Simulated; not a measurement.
# VSi15C16, r2SCAN: a self-consistent calculation at fixed positions

Program: an electronic-structure code (development build), plane waves with its own PAW datasets. The cell is a crystal's, with a point defect. It was generated, and needn't be a real material.

## Input

Lengths are in Å, energies in eV and positions fractional. Keys for the starting density, mixing and convergence are left out.

```yaml
crystal:
  lattice:
    - [6.1103358, 0.0, 0.0]
    - [-3.0551679, 5.29170603, 0.0]
    - [0.0, 0.0, 9.86819232]
  atoms:
    - { symbol: V, position: [0.166666667, 0.833333333, 0.0], spin: 3.0 }
    - { symbol: Si, position: [0.166666667, 0.833333333, 0.5] }
    - { symbol: Si, position: [0.166666667, 0.333333333, 0.0] }
    - { symbol: Si, position: [0.166666667, 0.333333333, 0.5] }
    - { symbol: Si, position: [0.666666667, 0.833333333, 0.0] }
    - { symbol: Si, position: [0.666666667, 0.833333333, 0.5] }
    - { symbol: Si, position: [0.666666667, 0.333333333, 0.0] }
    - { symbol: Si, position: [0.666666667, 0.333333333, 0.5] }
    - { symbol: Si, position: [0.333333333, 0.666666667, 0.25] }
    - { symbol: Si, position: [0.333333333, 0.666666667, 0.75] }
    - { symbol: Si, position: [0.333333333, 0.166666667, 0.25] }
    - { symbol: Si, position: [0.333333333, 0.166666667, 0.75] }
    - { symbol: Si, position: [0.833333333, 0.666666667, 0.25] }
    - { symbol: Si, position: [0.833333333, 0.666666667, 0.75] }
    - { symbol: Si, position: [0.833333333, 0.166666667, 0.25] }
    - { symbol: Si, position: [0.833333333, 0.166666667, 0.75] }
    - { symbol: C, position: [0.166666667, 0.833333333, 0.195054154] }
    - { symbol: C, position: [0.166666667, 0.833333333, 0.6895] }
    - { symbol: C, position: [0.166666667, 0.333333333, 0.1895] }
    - { symbol: C, position: [0.166666667, 0.333333333, 0.6895] }
    - { symbol: C, position: [0.666666667, 0.833333333, 0.1895] }
    - { symbol: C, position: [0.666666667, 0.833333333, 0.6895] }
    - { symbol: C, position: [0.666666667, 0.333333333, 0.1895] }
    - { symbol: C, position: [0.666666667, 0.333333333, 0.6895] }
    - { symbol: C, position: [0.333333333, 0.666666667, 0.4395] }
    - { symbol: C, position: [0.338238773, 0.661761227, 0.937719326] }
    - { symbol: C, position: [0.333333333, 0.166666667, 0.4395] }
    - { symbol: C, position: [0.338238773, 0.176477545, 0.937719326] }
    - { symbol: C, position: [0.833333333, 0.666666667, 0.4395] }
    - { symbol: C, position: [0.823522455, 0.661761227, 0.937719326] }
    - { symbol: C, position: [0.833333333, 0.166666667, 0.4395] }
    - { symbol: C, position: [0.833333333, 0.166666667, 0.9395] }
kpoints:
  mp_grid: { grid: [4, 4, 2], shift: [0.0, 0.0, 0.5] }
magnetization:
  spin_polarized: true
scf:
  occupations: { method: gaussian, width: 0.0667 }
hamiltonian:
  pseudopotentials: { kind: paw }
  xc: r2scan
basis:
  ecutwfc: 500
total_charge: -2
```

## Result

- Free energy: -16510.9772 eV per cell, -515.9680 eV per atom (its zero depends on the PAW datasets)
- Energy extrapolated to zero smearing: -16510.9709 eV per cell
- Valence electrons: 139
- k-points at the start of the run: 5
- Spin: collinear
- Total spin moment of the cell: about 1.8 μB

Electrons near each atom are the smooth valence density's integral over a sphere (radii in Å: V 1.40, Si 1.40, C 1.06). The spheres may overlap, only waves up to 11 Å⁻¹ are summed, and the values aren't ionic charges. The spin moments are the program's own, from other spheres that don't overlap.

| Atom | Electrons | Spin moment, μB |
|---|---|---|
| V 1 | 13.43 | 1.19 |
| Si 2 | 4.74 | 0.00 |
| Si 3 | 4.81 | 0.01 |
| Si 4 | 4.75 | 0.00 |
| Si 5 | 4.81 | 0.01 |
| Si 6 | 4.75 | 0.00 |
| Si 7 | 4.81 | 0.01 |
| Si 8 | 4.75 | 0.00 |
| Si 9 | 4.78 | 0.01 |
| Si 10 | 4.77 | 0.01 |
| Si 11 | 4.78 | 0.01 |
| Si 12 | 4.77 | 0.01 |
| Si 13 | 4.78 | 0.01 |
| Si 14 | 4.77 | 0.01 |
| Si 15 | 4.74 | 0.00 |
| Si 16 | 4.74 | 0.00 |
| C 17 | 4.41 | -0.01 |
| C 18 | 4.39 | 0.00 |
| C 19 | 4.39 | 0.00 |
| C 20 | 4.40 | 0.00 |
| C 21 | 4.39 | 0.00 |
| C 22 | 4.40 | 0.00 |
| C 23 | 4.39 | 0.00 |
| C 24 | 4.40 | 0.00 |
| C 25 | 4.39 | 0.00 |
| C 26 | 4.41 | -0.01 |
| C 27 | 4.39 | 0.00 |
| C 28 | 4.41 | -0.01 |
| C 29 | 4.39 | 0.00 |
| C 30 | 4.41 | -0.01 |
| C 31 | 4.40 | 0.00 |
| C 32 | 4.39 | 0.00 |

Long-wave Fourier components of the smooth valence density, as its integral over the cell times exp(-iG·r), in electrons:

| h k l | d, Å | Re | Im |
|---|---|---|---|
| 0 0 1 | 9.868 | 8.78 | 0.07 |
| 0 1 0 | 5.292 | 3.83 | 7.21 |
| 1 0 0 | 5.292 | 3.83 | -7.21 |
| 1 -1 0 | 5.292 | -3.83 | -7.21 |
| 0 0 2 | 4.934 | 8.18 | 0.44 |
| 0 1 1 | 4.663 | 3.87 | 6.73 |
| 0 1 -1 | 4.663 | 3.62 | 7.19 |
| 1 0 1 | 4.663 | 3.62 | -7.19 |
| 1 0 -1 | 4.663 | 3.87 | -6.73 |
| 1 -1 1 | 4.663 | -3.87 | -6.73 |
| 1 -1 -1 | 4.663 | -3.62 | -7.19 |
| 0 1 2 | 3.609 | 3.56 | 6.31 |
| 0 1 -2 | 3.609 | 3.68 | 6.75 |
| 1 0 2 | 3.609 | 3.68 | -6.75 |

This state isn't known to be the ground state.
